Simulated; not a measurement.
# Au4Eu4In4, revPBE: a self-consistent calculation at fixed positions

Program: an electronic-structure code (development build), plane waves with its own PAW datasets. The cell is a slab in vacuum. It was generated, and needn't be a real material.

## Input

Lengths are in Å, energies in eV and positions fractional. Keys for the starting density, mixing and convergence are left out.

```yaml
crystal:
  lattice:
    - [7.447516, 0.0, 0.0]
    - [0.200231, -8.34836, 0.0]
    - [0.0, 0.0, 19.65620261]
  atoms:
    - { symbol: Au, position: [0.28789, 0.406091, 0.43243348] }
    - { symbol: Au, position: [0.21837, 0.903855, 0.55480825] }
    - { symbol: Au, position: [0.78616, 0.124896, 0.44215071] }
    - { symbol: Au, position: [0.720691, 0.637084, 0.55663122] }
    - { symbol: Eu, position: [0.048398, 0.708171, 0.44468574] }
    - { symbol: Eu, position: [0.463479, 0.20151, 0.56142461] }
    - { symbol: Eu, position: [0.523022, 0.827351, 0.43757252] }
    - { symbol: Eu, position: [0.974235, 0.325171, 0.56131742] }
    - { symbol: In, position: [0.139037, 0.083507, 0.44527152] }
    - { symbol: In, position: [0.347858, 0.57633, 0.56756653] }
    - { symbol: In, position: [0.6578, 0.43801, 0.43648904] }
    - { symbol: In, position: [0.839713, 0.963381, 0.56325339] }
kpoints:
  mp_grid: { grid: [3, 2, 1], shift: [0.0, 0.5, 0.0] }
magnetization:
  spin_polarized: false
scf:
  occupations: { method: fermi_dirac }
  lower_state_search: "off"
hamiltonian:
  pseudopotentials: { kind: paw }
  xc: revpbe
efield:
  axis: 3
  dipole_correction: true
  amplitude: -0.188
basis:
  ecutwfc: 420
```

## Result

- Free energy: -110124.5553 eV per cell, -9177.0463 eV per atom (its zero depends on the PAW datasets)
- Energy extrapolated to zero smearing: -110122.7532 eV per cell
- Valence electrons: 196
- k-points at the start of the run: 3
- Spin: not polarised

Electrons near each atom are the smooth valence density's integral over a sphere (radii in Å: Au 1.40, Eu 1.40, In 1.40). The spheres may overlap, only waves up to 11 Å⁻¹ are summed, and the values aren't ionic charges.

| Atom | Electrons |
|---|---|
| Au 1 | 17.78 |
| Au 2 | 17.87 |
| Au 3 | 17.88 |
| Au 4 | 17.80 |
| Eu 5 | 14.72 |
| Eu 6 | 14.71 |
| Eu 7 | 14.69 |
| Eu 8 | 14.71 |
| In 9 | 11.55 |
| In 10 | 11.42 |
| In 11 | 11.44 |
| In 12 | 11.47 |

Long-wave Fourier components of the smooth valence density, as its integral over the cell times exp(-iG·r), in electrons:

| h k l | d, Å | Re | Im |
|---|---|---|---|
| 0 0 1 | 19.656 | -179 | 0.00 |
| 0 0 2 | 9.828 | 134 | 0.04 |
| 0 1 0 | 8.348 | 1.97 | -1.09 |
| 0 1 1 | 7.684 | -5.66 | 1.85 |
| 0 1 -1 | 7.684 | 0.72 | -0.58 |
| 1 0 0 | 7.445 | 0.37 | -2.12 |
| 1 0 1 | 6.963 | -1.49 | 2.53 |
| 1 0 -1 | 6.963 | -0.28 | 0.96 |
| 0 0 3 | 6.552 | -72.5 | -0.05 |
| 0 1 2 | 6.363 | 9.42 | -1.43 |
| 0 1 -2 | 6.363 | -2.02 | 2.51 |
| 1 0 2 | 5.935 | 3.20 | -1.96 |
| 1 0 -2 | 5.935 | 1.22 | 0.36 |
| 1 1 0 | 5.624 | 15.1 | -0.29 |

This state isn't known to be the ground state.
